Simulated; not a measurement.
# Er4InSi4Ni2, r2SCAN: a self-consistent calculation at fixed positions

Program: an electronic-structure code (development build), plane waves with its own PAW datasets. The cell is a known structure type with other elements put in, at an estimated volume. It was generated, and needn't be a real material.

## Input

Lengths are in Å, energies in eV and positions fractional. Keys for the starting density, mixing and convergence are left out.

```yaml
crystal:
  lattice:
    - [0.0, 4.203425, 0.0]
    - [7.68478, -2.101713, 0.0]
    - [2.215095, 0.0, -6.630982]
  atoms:
    - { symbol: Er, position: [0.40907, 0.81814, 0.38928] }
    - { symbol: Er, position: [0.59093, 0.18186, 0.61072] }
    - { symbol: Er, position: [0.34474, 0.68948, 0.93673] }
    - { symbol: Er, position: [0.65526, 0.31052, 0.06327] }
    - { symbol: In, position: [0.0, 0.0, 0.0] }
    - { symbol: Si, position: [0.20178, 0.40356, 0.73411] }
    - { symbol: Si, position: [0.79822, 0.59644, 0.26589] }
    - { symbol: Si, position: [0.0649, 0.1298, 0.33817] }
    - { symbol: Si, position: [0.9351, 0.8702, 0.66183] }
    - { symbol: Ni, position: [0.21761, 0.43522, 0.3593] }
    - { symbol: Ni, position: [0.78239, 0.56478, 0.6407] }
kpoints:
  mp_grid: { grid: [5, 3, 3], shift: [0.5, 0.0, 0.5] }
magnetization:
  spin_polarized: false
scf:
  occupations: { method: fermi_dirac, width: 0.0166 }
  lower_state_search: standard
hamiltonian:
  pseudopotentials: { kind: paw }
  xc: r2scan
basis:
  ecutwfc: 500
```

## Result

- Free energy: -68252.3130 eV per cell, -6204.7557 eV per atom (its zero depends on the PAW datasets)
- Energy extrapolated to zero smearing: -68252.2531 eV per cell
- Valence electrons: 153
- k-points at the start of the run: 23
- Spin: not polarised

Electrons near each atom are the smooth valence density's integral over a sphere (radii in Å: Er 1.40, In 1.40, Si 1.40, Ni 1.38). The spheres may overlap, only waves up to 11 Å⁻¹ are summed, and the values aren't ionic charges.

| Atom | Electrons |
|---|---|
| Er 1 | 20.00 |
| Er 2 | 20.00 |
| Er 3 | 20.01 |
| Er 4 | 20.01 |
| In 5 | 11.51 |
| Si 6 | 3.40 |
| Si 7 | 3.40 |
| Si 8 | 3.47 |
| Si 9 | 3.47 |
| Ni 10 | 17.77 |
| Ni 11 | 17.77 |

Long-wave Fourier components of the smooth valence density, as its integral over the cell times exp(-iG·r), in electrons:

| h k l | d, Å | Re | Im |
|---|---|---|---|
| 0 1 0 | 7.289 | -18.9 | 0.00 |
| 0 0 1 | 6.631 | -7.88 | 0.00 |
| 0 1 1 | 5.928 | 1.35 | 0.00 |
| 0 1 -1 | 4.277 | 5.55 | 0.00 |
| 1 -1 0 | 4.039 | -27.3 | 0.00 |
| 1 0 0 | 4.039 | -27.3 | 0.00 |
| 0 2 1 | 3.732 | 25.6 | 0.00 |
| 0 2 0 | 3.644 | -14.7 | 0.00 |
| 1 0 1 | 3.592 | -13.8 | 0.00 |
| 1 -1 -1 | 3.592 | -13.8 | 0.00 |
| 0 1 2 | 3.459 | -26.7 | 0.00 |
| 1 0 -1 | 3.322 | 27.8 | 0.00 |
| 1 -1 1 | 3.322 | 27.8 | 0.00 |
| 0 0 2 | 3.316 | 25.6 | 0.00 |

This state isn't known to be the ground state.
